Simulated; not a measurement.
# Fe4Cl4Se4, PBE +U: a self-consistent calculation at fixed positions

Program: an electronic-structure code (development build), plane waves with its own PAW datasets. The cell is a known structure type with other elements put in, at an estimated volume. It was generated, and needn't be a real material.

## Input

Lengths are in Å, energies in eV and positions fractional. Keys for the starting density, mixing and convergence are left out.

```yaml
crystal:
  lattice:
    - [4.12171818, 0.0, 0.0]
    - [0.0, 7.35166652, 0.0]
    - [0.0, 0.0, 8.73282383]
  symmetry: { detect: false, time_reversal: true }
  atoms:
    - { symbol: Fe, position: [0.0, 0.25, 0.122], spin: 4.0 }
    - { symbol: Fe, position: [0.0, 0.75, 0.122], spin: 4.0 }
    - { symbol: Fe, position: [0.5, 0.0, 0.878], spin: 4.0 }
    - { symbol: Fe, position: [0.5, 0.5, 0.878], spin: 4.0 }
    - { symbol: Cl, position: [0.0, 0.0, 0.32] }
    - { symbol: Cl, position: [0.0, 0.5, 0.32] }
    - { symbol: Cl, position: [0.5, 0.25, 0.68] }
    - { symbol: Cl, position: [0.5, 0.75, 0.68] }
    - { symbol: Se, position: [0.0, 0.0, 0.935] }
    - { symbol: Se, position: [0.0, 0.5, 0.935] }
    - { symbol: Se, position: [0.5, 0.25, 0.065] }
    - { symbol: Se, position: [0.5, 0.75, 0.065] }
kpoints:
  mp_grid: { grid: [5, 3, 2], shift: [0.5, 0.0, 0.0] }
magnetization:
  spin_polarized: true
scf:
  occupations: { method: gaussian, width: 0.0145 }
  lower_state_search: standard
hamiltonian:
  pseudopotentials: { kind: paw }
  xc: pbe
  hubbard:
    projectors: all-electron-ortho-atomic
    sites: [{ species: Fe, l: d, u_eff: 4.48 }]
basis:
  ecutwfc: 420
```

## Result

- Free energy: -44105.9585 eV per cell, -3675.4965 eV per atom (its zero depends on the PAW datasets)
- Energy extrapolated to zero smearing: -44105.9580 eV per cell
- Valence electrons: 156
- k-points at the start of the run: 16
- Spin: collinear
- Total spin moment of the cell: about 0.0 μB

Electrons near each atom are the smooth valence density's integral over a sphere (radii in Å: Fe 1.40, Cl 1.28, Se 1.40). The spheres may overlap, only waves up to 11 Å⁻¹ are summed, and the values aren't ionic charges. The spin moments are the program's own, from other spheres that don't overlap.

| Atom | Electrons | Spin moment, μB |
|---|---|---|
| Fe 1 | 16.12 | -2.90 |
| Fe 2 | 16.12 | -2.90 |
| Fe 3 | 16.12 | 2.90 |
| Fe 4 | 16.12 | 2.90 |
| Cl 5 | 6.16 | -0.10 |
| Cl 6 | 6.16 | -0.10 |
| Cl 7 | 6.16 | 0.10 |
| Cl 8 | 6.16 | 0.10 |
| Se 9 | 15.65 | 0.05 |
| Se 10 | 15.65 | 0.05 |
| Se 11 | 15.65 | -0.05 |
| Se 12 | 15.65 | -0.05 |

Long-wave Fourier components of the smooth valence density, as its integral over the cell times exp(-iG·r), in electrons:

| h k l | d, Å | Re | Im |
|---|---|---|---|
| 0 0 1 | 8.733 | 88.1 | 0.00 |
| 0 0 2 | 4.366 | 25.0 | 0.00 |
| 1 0 1 | 3.727 | 0.00 | -31.5 |
| 1 0 -1 | 3.727 | 0.00 | 31.5 |
| 0 2 1 | 3.388 | 0.00 | 37.0 |
| 0 2 -1 | 3.388 | 0.00 | -37.0 |
| 1 0 2 | 2.997 | 0.00 | -3.35 |
| 1 0 -2 | 2.997 | 0.00 | 3.35 |
| 0 0 3 | 2.911 | -2.23 | 0.00 |
| 0 2 2 | 2.812 | 0.00 | 84.0 |
| 0 2 -2 | 2.812 | 0.00 | -84.0 |
| 1 2 0 | 2.743 | 10.3 | 0.00 |
| 1 -2 0 | 2.743 | 10.3 | 0.00 |
| 1 2 1 | 2.617 | 1.71 | 0.00 |

This state isn't known to be the ground state.
